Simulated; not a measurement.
# K4Cd2Se4O12, r2SCAN: a self-consistent calculation at fixed positions

Program: an electronic-structure code (development build), plane waves with its own PAW datasets. The cell is a crystal's, with a point defect. It was generated, and needn't be a real material.

## Input

Lengths are in Å, energies in eV and positions fractional. Keys for the starting density, mixing and convergence are left out.

```yaml
crystal:
  lattice:
    - [8.964341, 5.125331, -0.03378]
    - [-2.813313, 4.822568, 0.074227]
    - [-0.147268, -3.20505, 6.343936]
  atoms:
    - { symbol: K, position: [0.405592, 0.227468, 0.417655] }
    - { symbol: K, position: [0.896698, 0.70482, 0.412274] }
    - { symbol: K, position: [0.099406, 0.30453, 0.584908] }
    - { symbol: K, position: [0.596691, 0.805359, 0.597308] }
    - { symbol: Cd, position: [0.988816, 0.986333, 0.98745] }
    - { symbol: Cd, position: [0.499333, 0.49221, 0.997162] }
    - { symbol: Se, position: [0.307511, 0.940552, 0.865648] }
    - { symbol: O, position: [0.812112, 0.438347, 0.867579] }
    - { symbol: Se, position: [0.189382, 0.565929, 0.122321] }
    - { symbol: Se, position: [0.683067, 0.060121, 0.13035] }
    - { symbol: O, position: [0.370602, 0.664829, 0.762858] }
    - { symbol: Se, position: [0.875011, 0.15021, 0.7654] }
    - { symbol: O, position: [0.371907, 0.118915, 0.758873] }
    - { symbol: O, position: [0.874772, 0.588007, 0.753916] }
    - { symbol: O, position: [0.131592, 0.879669, 0.75724] }
    - { symbol: O, position: [0.635155, 0.396389, 0.768041] }
    - { symbol: O, position: [0.137097, 0.855905, 0.236735] }
    - { symbol: O, position: [0.630104, 0.349831, 0.235278] }
    - { symbol: O, position: [0.364461, 0.63206, 0.238251] }
    - { symbol: O, position: [0.858894, 0.118817, 0.224064] }
    - { symbol: O, position: [0.125981, 0.38539, 0.238324] }
    - { symbol: O, position: [0.624519, 0.878852, 0.226104] }
kpoints:
  mp_grid: { grid: [2, 4, 3], shift: [0.5, 0.5, 0.0] }
magnetization:
  spin_polarized: false
scf:
  occupations: { method: fermi_dirac }
  lower_state_search: "off"
hamiltonian:
  pseudopotentials: { kind: paw }
  xc: r2scan
total_charge: 1
basis:
  ecutwfc: 500
```

## Result

- Free energy: -51437.5169 eV per cell, -2338.0690 eV per atom (its zero depends on the PAW datasets)
- Energy extrapolated to zero smearing: -51437.4012 eV per cell
- Valence electrons: 211
- k-points at the start of the run: 12
- Spin: not polarised

Electrons near each atom are the smooth valence density's integral over a sphere (radii in Å: K 1.40, Cd 1.40, Se 1.40, O 0.95). The spheres may overlap, only waves up to 11 Å⁻¹ are summed, and the values aren't ionic charges.

| Atom | Electrons |
|---|---|
| K 1 | 7.81 |
| K 2 | 7.81 |
| K 3 | 7.82 |
| K 4 | 7.82 |
| Cd 5 | 18.84 |
| Cd 6 | 18.58 |
| Se 7 | 16.84 |
| O 8 | 5.58 |
| Se 9 | 16.57 |
| Se 10 | 17.14 |
| O 11 | 5.78 |
| Se 12 | 15.78 |
| O 13 | 5.78 |
| O 14 | 5.47 |
| O 15 | 5.68 |
| O 16 | 5.38 |
| O 17 | 5.74 |
| O 18 | 5.78 |
| O 19 | 5.67 |
| O 20 | 5.68 |
| O 21 | 5.69 |
| O 22 | 5.87 |

Long-wave Fourier components of the smooth valence density, as its integral over the cell times exp(-iG·r), in electrons:

| h k l | d, Å | Re | Im |
|---|---|---|---|
| 1 0 0 | 9.952 | 2.38 | -1.21 |
| 0 0 1 | 6.374 | 49.8 | 5.28 |
| 1 0 -1 | 6.165 | -2.16 | -8.89 |
| 0 1 0 | 5.163 | 11.6 | -2.69 |
| 0 1 -1 | 5.064 | 2.02 | -8.45 |
| 2 0 0 | 4.976 | 5.70 | 3.77 |
| 1 0 1 | 4.816 | -1.35 | 2.31 |
| 1 -1 0 | 4.802 | 3.08 | 12.8 |
| 1 1 -1 | 4.717 | 4.68 | -0.40 |
| 2 0 -1 | 4.555 | 41.6 | -8.41 |
| 1 1 0 | 4.391 | 40.4 | 8.45 |
| 1 -1 1 | 4.334 | 26.4 | 8.30 |
| 2 -1 0 | 3.796 | -10.1 | 12.2 |
| 2 1 -1 | 3.751 | 5.00 | 1.21 |

This state isn't known to be the ground state.
